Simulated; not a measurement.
# Na2Se4As2K4, a composed functional: a self-consistent calculation at fixed positions

Program: an electronic-structure code (development build), plane waves with its own PAW datasets. The cell is a known structure type with other elements put in, at an estimated volume, with no exact symmetry. It was generated, and needn't be a real material.

## Input

Lengths are in Å, energies in eV and positions fractional. Keys for the starting density, mixing and convergence are left out.

```yaml
crystal:
  lattice:
    - [-0.0643865, -0.25612486, 7.07190875]
    - [6.71172051, 0.09876487, -0.06427261]
    - [3.49955366, 8.04933434, -3.85673132]
  atoms:
    - { symbol: Na, position: [0.221504, 0.018518, 0.953189] }
    - { symbol: Na, position: [0.75267, 0.957486, 0.012038] }
    - { symbol: Se, position: [0.601652, 0.613989, 0.218198] }
    - { symbol: Se, position: [0.33071, 0.391807, 0.755717] }
    - { symbol: Se, position: [0.905904, 0.835957, 0.808557] }
    - { symbol: Se, position: [0.058508, 0.20729, 0.188547] }
    - { symbol: As, position: [0.71122, 0.5347, 0.975236] }
    - { symbol: As, position: [0.215664, 0.479249, 0.008495] }
    - { symbol: K, position: [0.834129, 0.409109, 0.663655] }
    - { symbol: K, position: [0.19078, 0.600841, 0.354037] }
    - { symbol: K, position: [0.687562, 0.071184, 0.308216] }
    - { symbol: K, position: [0.335857, 0.913804, 0.643247] }
kpoints:
  mp_grid: { grid: [3, 3, 3], shift: [0.5, 0.0, 0.5] }
magnetization:
  spin_polarized: false
scf:
  occupations: { method: fermi_dirac, width: 0.0166 }
  lower_state_search: "off"
hamiltonian:
  pseudopotentials: { kind: paw }
  xc: { exchange: { b88: 0.25, rpw86: 0.75 }, correlation: lda }
basis:
  ecutwfc: 420
```

## Result

- Free energy: -41289.6754 eV per cell, -3440.8063 eV per atom (its zero depends on the PAW datasets)
- Energy extrapolated to zero smearing: -41289.6699 eV per cell
- Valence electrons: 148
- k-points at the start of the run: 14
- Spin: not polarised

Electrons near each atom are the smooth valence density's integral over a sphere (radii in Å: Na 1.40, Se 1.40, As 1.40, K 1.40). The spheres may overlap, only waves up to 11 Å⁻¹ are summed, and the values aren't ionic charges.

| Atom | Electrons |
|---|---|
| Na 1 | 8.34 |
| Na 2 | 8.28 |
| Se 3 | 14.93 |
| Se 4 | 14.96 |
| Se 5 | 15.01 |
| Se 6 | 14.99 |
| As 7 | 13.77 |
| As 8 | 13.81 |
| K 9 | 7.84 |
| K 10 | 7.84 |
| K 11 | 7.83 |
| K 12 | 7.84 |

Long-wave Fourier components of the smooth valence density, as its integral over the cell times exp(-iG·r), in electrons:

| h k l | d, Å | Re | Im |
|---|---|---|---|
| 0 0 1 | 7.854 | 42.1 | 2.96 |
| 1 0 -1 | 6.619 | -1.73 | 1.32 |
| 1 0 0 | 6.270 | 7.82 | -1.16 |
| 0 1 1 | 6.233 | -13.9 | 2.72 |
| 0 1 0 | 6.109 | -20.8 | 2.18 |
| 1 -1 -1 | 4.904 | 2.83 | -0.26 |
| 1 1 0 | 4.821 | -4.53 | -1.06 |
| 1 0 -2 | 4.359 | 3.47 | -4.26 |
| 1 -1 -2 | 4.299 | -30.9 | -11.7 |
| 0 1 2 | 4.185 | -13.6 | 9.24 |
| 1 1 -1 | 4.164 | 16.5 | 3.71 |
| 0 1 -1 | 4.073 | -2.34 | -0.06 |
| 1 0 1 | 4.066 | 15.4 | 7.41 |
| 1 1 1 | 4.056 | -29.5 | -6.76 |

This state isn't known to be the ground state.
